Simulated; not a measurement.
# Bi2Cs2, r2SCAN: a self-consistent calculation at fixed positions

Program: an electronic-structure code (development build), plane waves with its own PAW datasets. The cell is a known structure type with other elements put in, then strained and with its atoms displaced. It was generated, and needn't be a real material.

## Input

Lengths are in Å, energies in eV and positions fractional. Keys for the starting density, mixing and convergence are left out.

```yaml
crystal:
  lattice:
    - [2.679965, 4.697699, 0.047796]
    - [-2.734906, 4.72942, -0.015069]
    - [0.101345, 0.030461, 8.666755]
  atoms:
    - { symbol: Bi, position: [0.322832, 0.323991, 0.365417] }
    - { symbol: Bi, position: [0.663241, 0.671888, 0.887953] }
    - { symbol: Cs, position: [0.324549, 0.338083, 0.99594] }
    - { symbol: Cs, position: [0.671322, 0.665458, 0.502037] }
kpoints:
  mp_grid: { grid: [4, 4, 2], shift: [0.0, 0.0, 0.0] }
magnetization:
  spin_polarized: false
scf:
  occupations: { method: fermi_dirac }
  lower_state_search: "off"
hamiltonian:
  pseudopotentials: { kind: paw }
  xc: r2scan
basis:
  ecutwfc: 500
```

## Result

- Free energy: -36190.3445 eV per cell, -9047.5861 eV per atom (its zero depends on the PAW datasets)
- Energy extrapolated to zero smearing: -36190.1601 eV per cell
- Valence electrons: 48
- k-points at the start of the run: 20
- Spin: not polarised

Electrons near each atom are the smooth valence density's integral over a sphere (radii in Å: Bi 1.40, Cs 1.40). The spheres may overlap, only waves up to 11 Å⁻¹ are summed, and the values aren't ionic charges.

| Atom | Electrons |
|---|---|
| Bi 1 | 12.87 |
| Bi 2 | 12.88 |
| Cs 3 | 6.74 |
| Cs 4 | 6.73 |

Long-wave Fourier components of the smooth valence density, as its integral over the cell times exp(-iG·r), in electrons:

| h k l | d, Å | Re | Im |
|---|---|---|---|
| 0 0 1 | 8.665 | 1.37 | -1.12 |
| 0 1 0 | 4.719 | -16.1 | -0.04 |
| 1 1 0 | 4.713 | -18.3 | -0.77 |
| 1 0 0 | 4.671 | -15.8 | -0.53 |
| 0 0 2 | 4.332 | 10.5 | 21.5 |
| 0 1 -1 | 4.173 | 12.2 | 4.76 |
| 1 1 1 | 4.153 | 12.1 | -2.96 |
| 1 0 1 | 4.153 | -13.8 | 4.35 |
| 1 1 -1 | 4.128 | -11.9 | -5.31 |
| 0 1 1 | 4.115 | -13.6 | 5.19 |
| 1 0 -1 | 4.071 | 11.7 | 4.66 |
| 0 1 -2 | 3.218 | -4.12 | 9.89 |
| 1 0 2 | 3.215 | -2.82 | -5.98 |
| 1 1 2 | 3.201 | -3.35 | -11.3 |

This state isn't known to be the ground state.
